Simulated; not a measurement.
# BaMn, PBE: a self-consistent calculation at fixed positions

Program: an electronic-structure code (development build), plane waves with its own PAW datasets. The system is an isolated atom, molecule or cluster in a periodic box.

## Input

Lengths are in Å, energies in eV and positions fractional. Keys for the starting density, mixing and convergence are left out.

```yaml
crystal:
  lattice:
    - [12.291575, 0.0, 0.0]
    - [0.0, 14.926586, 0.0]
    - [0.0, 0.0, 11.956015]
  atoms:
    - { symbol: Ba, position: [0.911562, 0.692111, 0.329426] }
    - { symbol: Mn, position: [0.712282, 0.451351, 0.188307] }
kpoints:
  mp_grid: { grid: [1, 1, 1], shift: [0.0, 0.0, 0.0] }
magnetization:
  spin_polarized: false
scf:
  occupations: { method: fermi_dirac }
  lower_state_search: "off"
hamiltonian:
  pseudopotentials: { kind: paw }
  xc: pbe
basis:
  ecutwfc: 420
```

## Result

- Free energy: -9839.1582 eV per cell, -4919.5791 eV per atom (its zero depends on the PAW datasets)
- Energy extrapolated to zero smearing: -9838.7519 eV per cell
- Valence electrons: 25
- k-points at the start of the run: 1
- Spin: not polarised

Electrons near each atom are the smooth valence density's integral over a sphere (radii in Å: Ba 1.40, Mn 1.40). The spheres may overlap, only waves up to 11 Å⁻¹ are summed, and the values aren't ionic charges.

| Atom | Electrons |
|---|---|
| Ba 1 | 7.21 |
| Mn 2 | 13.72 |

Long-wave Fourier components of the smooth valence density, as its integral over the cell times exp(-iG·r), in electrons:

| h k l | d, Å | Re | Im |
|---|---|---|---|
| 0 1 0 | 14.927 | -17.5 | 4.09 |
| 1 0 0 | 12.292 | 4.11 | 19.1 |
| 0 0 1 | 11.956 | 1.33 | -21.5 |
| 1 1 0 | 9.489 | 0.74 | -7.37 |
| 1 -1 0 | 9.489 | 0.63 | -22.7 |
| 0 1 1 | 9.332 | -0.91 | 10.0 |
| 0 1 -1 | 9.332 | -6.65 | -20.8 |
| 1 0 1 | 8.570 | 12.1 | 0.19 |
| 1 0 -1 | 8.570 | -21.3 | 6.19 |
| 0 2 0 | 7.463 | 5.77 | 2.83 |
| 1 1 1 | 7.432 | -1.44 | -8.05 |
| 1 1 -1 | 7.432 | 12.7 | -5.55 |
| 1 -1 1 | 7.432 | -20.7 | -2.05 |
| 1 -1 -1 | 7.432 | 18.6 | -1.22 |

This state isn't known to be the ground state.
